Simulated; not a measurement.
# BeK4As2, r2SCAN: a self-consistent calculation at fixed positions

Program: an electronic-structure code (development build), plane waves with its own PAW datasets. The cell is strained, with displaced atoms. It was generated, and needn't be a real material.

## Input

Lengths are in Å, energies in eV and positions fractional. Keys for the starting density, mixing and convergence are left out.

```yaml
crystal:
  lattice:
    - [3.041199, 5.051715, 0.086185]
    - [-2.862876, 4.948761, 0.070262]
    - [-0.035334, -3.196746, 8.676666]
  atoms:
    - { symbol: Be, position: [0.951403, 0.98425, 0.972693] }
    - { symbol: K, position: [0.373324, 0.369325, 0.140459] }
    - { symbol: K, position: [0.607976, 0.633013, 0.875847] }
    - { symbol: As, position: [0.095697, 0.080902, 0.259262] }
    - { symbol: As, position: [0.907173, 0.905937, 0.750315] }
    - { symbol: K, position: [0.186029, 0.243126, 0.654664] }
    - { symbol: K, position: [0.794664, 0.82481, 0.328122] }
kpoints:
  mp_grid: { grid: [4, 4, 2], shift: [0.0, 0.5, 0.0] }
magnetization:
  spin_polarized: false
scf:
  occupations: { method: fermi_dirac, width: 0.0425 }
  lower_state_search: "off"
hamiltonian:
  pseudopotentials: { kind: paw }
  xc: r2scan
basis:
  ecutwfc: 500
```

## Result

- Free energy: -15995.2331 eV per cell, -2285.0333 eV per atom (its zero depends on the PAW datasets)
- Energy extrapolated to zero smearing: -15995.2331 eV per cell
- Valence electrons: 68
- k-points at the start of the run: 16
- Spin: not polarised

Electrons near each atom are the smooth valence density's integral over a sphere (radii in Å: Be 1.31, K 1.40, As 1.40). The spheres may overlap, only waves up to 11 Å⁻¹ are summed, and the values aren't ionic charges.

| Atom | Electrons |
|---|---|
| Be 1 | 1.90 |
| K 2 | 7.83 |
| K 3 | 7.82 |
| As 4 | 13.93 |
| As 5 | 14.17 |
| K 6 | 7.82 |
| K 7 | 7.85 |

Long-wave Fourier components of the smooth valence density, as its integral over the cell times exp(-iG·r), in electrons:

| h k l | d, Å | Re | Im |
|---|---|---|---|
| 0 0 1 | 8.726 | 3.41 | -0.79 |
| 1 0 0 | 5.083 | 17.4 | -0.12 |
| 0 1 0 | 4.926 | 17.5 | 0.39 |
| 1 1 -1 | 4.880 | 13.7 | 0.87 |
| 1 0 -1 | 4.769 | 1.63 | 0.31 |
| 1 1 0 | 4.717 | 0.78 | 2.48 |
| 0 1 -1 | 4.657 | 2.61 | 4.22 |
| 0 0 2 | 4.363 | -31.1 | 1.37 |
| 1 0 1 | 4.093 | -17.8 | 1.79 |
| 0 1 1 | 3.998 | -16.0 | -0.52 |
| 1 1 -2 | 3.913 | -11.7 | -5.70 |
| 1 1 1 | 3.672 | -0.96 | -0.65 |
| 1 0 -2 | 3.639 | -2.20 | -0.10 |
| 0 1 -2 | 3.597 | -1.63 | -4.06 |

This state isn't known to be the ground state.
